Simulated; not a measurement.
# WOCl4, r2SCAN: a self-consistent calculation at fixed positions

Program: an electronic-structure code (development build), plane waves with its own PAW datasets. The cell matches entry 1537407 of the Crystallography Open Database, at 1.030 times its volume per atom.

## Input

Lengths are in Å, energies in eV and positions fractional. Keys for the starting density, mixing and convergence are left out.

```yaml
crystal:
  lattice:
    - [0.0, 0.0, 4.034138]
    - [4.281538, -4.281538, 2.017069]
    - [4.281538, 4.281538, -2.017069]
  atoms:
    - { symbol: W, position: [0.0, 0.0, 0.0] }
    - { symbol: O, position: [0.545, 0.0, 0.0] }
    - { symbol: Cl, position: [0.3373, 0.8085, 0.3253] }
    - { symbol: Cl, position: [0.1458, 0.6747, 0.8085] }
    - { symbol: Cl, position: [0.8205, 0.1915, 0.6747] }
    - { symbol: Cl, position: [0.012, 0.3253, 0.1915] }
kpoints:
  mp_grid: { grid: [5, 3, 3], shift: [0.0, 0.5, 0.5] }
magnetization:
  spin_polarized: false
scf:
  occupations: { method: fermi_dirac }
  lower_state_search: "off"
hamiltonian:
  pseudopotentials: { kind: paw }
  xc: r2scan
basis:
  ecutwfc: 500
```

## Result

- Free energy: -15305.4443 eV per cell, -2550.9074 eV per atom (its zero depends on the PAW datasets)
- Energy extrapolated to zero smearing: -15305.4442 eV per cell
- Valence electrons: 48
- k-points at the start of the run: 23
- Spin: not polarised

Electrons near each atom are the smooth valence density's integral over a sphere (radii in Å: W 1.40, O 0.95, Cl 1.28). The spheres may overlap, only waves up to 11 Å⁻¹ are summed, and the values aren't ionic charges.

| Atom | Electrons |
|---|---|
| W 1 | 12.64 |
| O 2 | 5.70 |
| Cl 3 | 6.23 |
| Cl 4 | 6.23 |
| Cl 5 | 6.23 |
| Cl 6 | 6.23 |

Long-wave Fourier components of the smooth valence density, as its integral over the cell times exp(-iG·r), in electrons:

| h k l | d, Å | Re | Im |
|---|---|---|---|
| 0 0 1 | 6.055 | 15.8 | 0.00 |
| 0 1 0 | 6.055 | 15.8 | 0.00 |
| 0 1 1 | 4.282 | 11.4 | 0.00 |
| 0 1 -1 | 4.282 | 11.4 | 0.00 |
| 1 0 0 | 3.649 | 10.4 | -2.17 |
| 1 0 -1 | 3.649 | 10.4 | -2.17 |
| 1 1 0 | 3.649 | 10.4 | -2.17 |
| 1 1 -1 | 3.649 | 10.4 | -2.17 |
| 0 0 2 | 3.027 | 2.16 | 0.00 |
| 0 2 0 | 3.027 | 2.16 | 0.00 |
| 1 0 1 | 2.777 | 1.54 | 1.73 |
| 1 0 -2 | 2.777 | -6.81 | 6.21 |
| 1 1 1 | 2.777 | -6.81 | 6.21 |
| 1 1 -2 | 2.777 | 1.54 | 1.73 |

This state isn't known to be the ground state.
